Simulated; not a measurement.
# Os2P4, PBE with spin-orbit coupling: a self-consistent calculation at fixed positions

Program: an electronic-structure code (development build), plane waves with its own PAW datasets. The cell is a known structure type with other elements put in, at an estimated volume. It was generated, and needn't be a real material.

## Input

Lengths are in Å, energies in eV and positions fractional. Keys for the starting density, mixing and convergence are left out.

```yaml
crystal:
  lattice:
    - [5.147496, 0.0, 0.0]
    - [0.0, 5.926728, 0.0]
    - [0.0, 0.0, 2.888067]
  atoms:
    - { symbol: Os, position: [0.0, 0.0, 0.0], spin: 2, spin_axis: [0.0, 0.0, 1.0] }
    - { symbol: Os, position: [0.5, 0.5, 0.5], spin: 2, spin_axis: [0.0, 0.0, 1.0] }
    - { symbol: P, position: [0.1617, 0.3727, 0.0] }
    - { symbol: P, position: [0.8383, 0.6273, 0.0] }
    - { symbol: P, position: [0.6617, 0.1273, 0.5] }
    - { symbol: P, position: [0.3383, 0.8727, 0.5] }
kpoints:
  mp_grid: { grid: [4, 3, 6], shift: [0.5, 0.0, 0.5] }
magnetization:
  noncollinear: true
  spin_orbit: true
scf:
  occupations: { method: gaussian, width: 0.0368 }
hamiltonian:
  pseudopotentials: { kind: paw_fr }
  xc: pbe
basis:
  ecutwfc: 420
```

## Result

- Free energy: -25853.5010 eV per cell, -4308.9168 eV per atom (its zero depends on the PAW datasets)
- Energy extrapolated to zero smearing: -25853.5010 eV per cell
- Valence electrons: 52
- k-points at the start of the run: 12
- Spin: spinor wavefunctions, with every site's spin moment under 0.01 μB

Electrons near each atom are the smooth valence density's integral over a sphere (radii in Å: Os 1.40, P 1.39). The spheres may overlap, only waves up to 11 Å⁻¹ are summed, and the values aren't ionic charges.

| Atom | Electrons |
|---|---|
| Os 1 | 15.33 |
| Os 2 | 15.33 |
| P 3 | 5.04 |
| P 4 | 5.04 |
| P 5 | 5.04 |
| P 6 | 5.04 |

Long-wave Fourier components of the smooth valence density, as its integral over the cell times exp(-iG·r), in electrons:

| h k l | d, Å | Re | Im |
|---|---|---|---|
| 1 1 0 | 3.886 | 18.6 | 0.00 |
| 1 -1 0 | 3.886 | 18.6 | 0.00 |
| 0 2 0 | 2.963 | 17.6 | 0.00 |
| 0 1 1 | 2.596 | 12.1 | 0.00 |
| 0 1 -1 | 2.596 | 12.1 | 0.00 |
| 2 0 0 | 2.574 | 13.0 | 0.00 |
| 1 2 0 | 2.568 | 3.76 | 0.00 |
| 1 -2 0 | 2.568 | -3.76 | 0.00 |
| 1 0 1 | 2.519 | 17.3 | 0.00 |
| 1 0 -1 | 2.519 | 17.3 | 0.00 |
| 2 1 0 | 2.361 | -2.22 | 0.00 |
| 2 -1 0 | 2.361 | 2.22 | 0.00 |
| 1 1 1 | 2.318 | -1.94 | 0.00 |
| 1 1 -1 | 2.318 | -1.94 | 0.00 |

This state isn't known to be the ground state.
